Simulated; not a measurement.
# F6CdTi, a composed functional: a self-consistent calculation at fixed positions

Program: an electronic-structure code (development build), plane waves with its own PAW datasets. The cell matches entry 1527894 of the Crystallography Open Database, at 1.015 times its volume per atom.

## Input

Lengths are in Å, energies in eV and positions fractional. Keys for the starting density, mixing and convergence are left out.

```yaml
crystal:
  lattice:
    - [5.387004, 0.0, 0.0]
    - [-2.693502, 4.665286, 0.0]
    - [-2.693502, 1.555095, 4.75383]
  atoms:
    - { symbol: F, position: [0.385, 0.96, 0.21] }
    - { symbol: F, position: [0.04, 0.215, 0.21] }
    - { symbol: F, position: [0.785, 0.615, 0.21] }
    - { symbol: F, position: [0.615, 0.04, 0.79] }
    - { symbol: F, position: [0.96, 0.785, 0.79] }
    - { symbol: F, position: [0.215, 0.385, 0.79] }
    - { symbol: Cd, position: [0.0, 0.0, 0.0] }
    - { symbol: Ti, position: [0.5, 0.5, 0.5] }
kpoints:
  mp_grid: { grid: [4, 4, 4], shift: [0.0, 0.0, 0.0] }
magnetization:
  spin_polarized: false
scf:
  occupations: { method: cold, width: 0.0164 }
  lower_state_search: "off"
hamiltonian:
  pseudopotentials: { kind: paw }
  xc: { exchange: b88, correlation: lda }
basis:
  ecutwfc: 420
```

## Result

- Free energy: -15767.0754 eV per cell, -1970.8844 eV per atom (its zero depends on the PAW datasets)
- Energy extrapolated to zero smearing: -15767.0754 eV per cell
- Valence electrons: 74
- k-points at the start of the run: 14
- Spin: not polarised

Electrons near each atom are the smooth valence density's integral over a sphere (radii in Å: F 0.96, Cd 1.40, Ti 1.40). The spheres may overlap, only waves up to 11 Å⁻¹ are summed, and the values aren't ionic charges.

| Atom | Electrons |
|---|---|
| F 1 | 6.71 |
| F 2 | 6.71 |
| F 3 | 6.71 |
| F 4 | 6.71 |
| F 5 | 6.71 |
| F 6 | 6.71 |
| Cd 7 | 20.18 |
| Ti 8 | 9.94 |

Long-wave Fourier components of the smooth valence density, as its integral over the cell times exp(-iG·r), in electrons:

| h k l | d, Å | Re | Im |
|---|---|---|---|
| 0 0 1 | 4.754 | 17.1 | 0.00 |
| 0 1 0 | 4.434 | 12.9 | 0.00 |
| 1 0 0 | 4.434 | 12.9 | 0.00 |
| 1 -1 -1 | 4.434 | 12.9 | 0.00 |
| 1 0 -1 | 3.904 | 24.0 | 0.00 |
| 0 1 1 | 3.904 | 24.0 | 0.00 |
| 1 -1 0 | 3.904 | 24.0 | 0.00 |
| 0 1 -1 | 2.833 | 21.5 | 0.00 |
| 1 0 1 | 2.833 | 21.5 | 0.00 |
| 1 -1 -2 | 2.833 | 21.5 | 0.00 |
| 1 1 0 | 2.693 | 4.50 | 0.00 |
| 2 -1 -1 | 2.693 | 4.50 | 0.00 |
| 1 -2 -1 | 2.693 | 4.50 | 0.00 |
| 0 1 2 | 2.433 | 1.42 | 0.00 |

This state isn't known to be the ground state.
